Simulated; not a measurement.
# Br2N2Hf2, r2SCAN: a self-consistent calculation at fixed positions

Program: an electronic-structure code (development build), plane waves with its own PAW datasets. The cell is disordered. It was generated, and needn't be a real material.

## Input

Lengths are in Å, energies in eV and positions fractional. Keys for the starting density, mixing and convergence are left out.

```yaml
crystal:
  lattice:
    - [4.841451, 0.406722, 0.289723]
    - [-0.361769, 5.334004, 0.481601]
    - [0.1948, -0.43687, 5.341962]
  atoms:
    - { symbol: Br, position: [0.295258, 0.0787, 0.030812] }
    - { symbol: Br, position: [0.950068, 0.447872, 0.835373] }
    - { symbol: "N", position: [0.87873, 0.781604, 0.18758] }
    - { symbol: "N", position: [0.865245, 0.002969, 0.858559] }
    - { symbol: Hf, position: [0.735848, 0.287493, 0.350119] }
    - { symbol: Hf, position: [0.322317, 0.799046, 0.529869] }
kpoints:
  mp_grid: { grid: [4, 4, 4], shift: [0.0, 0.5, 0.5] }
magnetization:
  spin_polarized: false
scf:
  occupations: { method: fermi_dirac }
  lower_state_search: "off"
hamiltonian:
  pseudopotentials: { kind: paw }
  xc: r2scan
basis:
  ecutwfc: 500
```

## Result

- Free energy: -37812.3297 eV per cell, -6302.0549 eV per atom (its zero depends on the PAW datasets)
- Energy extrapolated to zero smearing: -37812.2446 eV per cell
- Valence electrons: 76
- k-points at the start of the run: 32
- Spin: not polarised

Electrons near each atom are the smooth valence density's integral over a sphere (radii in Å: Br 1.40, N 1.02, Hf 1.40). The spheres may overlap, only waves up to 11 Å⁻¹ are summed, and the values aren't ionic charges.

| Atom | Electrons |
|---|---|
| Br 1 | 6.07 |
| Br 2 | 6.08 |
| N 3 | 4.35 |
| N 4 | 4.33 |
| Hf 5 | 23.44 |
| Hf 6 | 23.44 |

Long-wave Fourier components of the smooth valence density, as its integral over the cell times exp(-iG·r), in electrons:

| h k l | d, Å | Re | Im |
|---|---|---|---|
| 0 1 0 | 5.367 | 6.55 | -0.31 |
| 0 0 1 | 5.342 | -22.6 | -11.1 |
| 1 0 0 | 4.847 | -2.22 | 5.16 |
| 0 1 1 | 3.794 | -13.3 | -5.00 |
| 0 1 -1 | 3.778 | 15.5 | -11.4 |
| 1 0 1 | 3.759 | 30.5 | 8.29 |
| 1 1 0 | 3.635 | 27.5 | -14.8 |
| 1 -1 0 | 3.560 | -34.0 | -6.24 |
| 1 0 -1 | 3.441 | -4.39 | 3.11 |
| 1 1 1 | 3.107 | -23.4 | 3.13 |
| 1 -1 1 | 3.052 | 18.8 | 5.52 |
| 1 1 -1 | 2.913 | -25.9 | 22.1 |
| 1 -1 -1 | 2.881 | 35.8 | -7.45 |
| 0 2 0 | 2.683 | -23.7 | 16.9 |

This state isn't known to be the ground state.
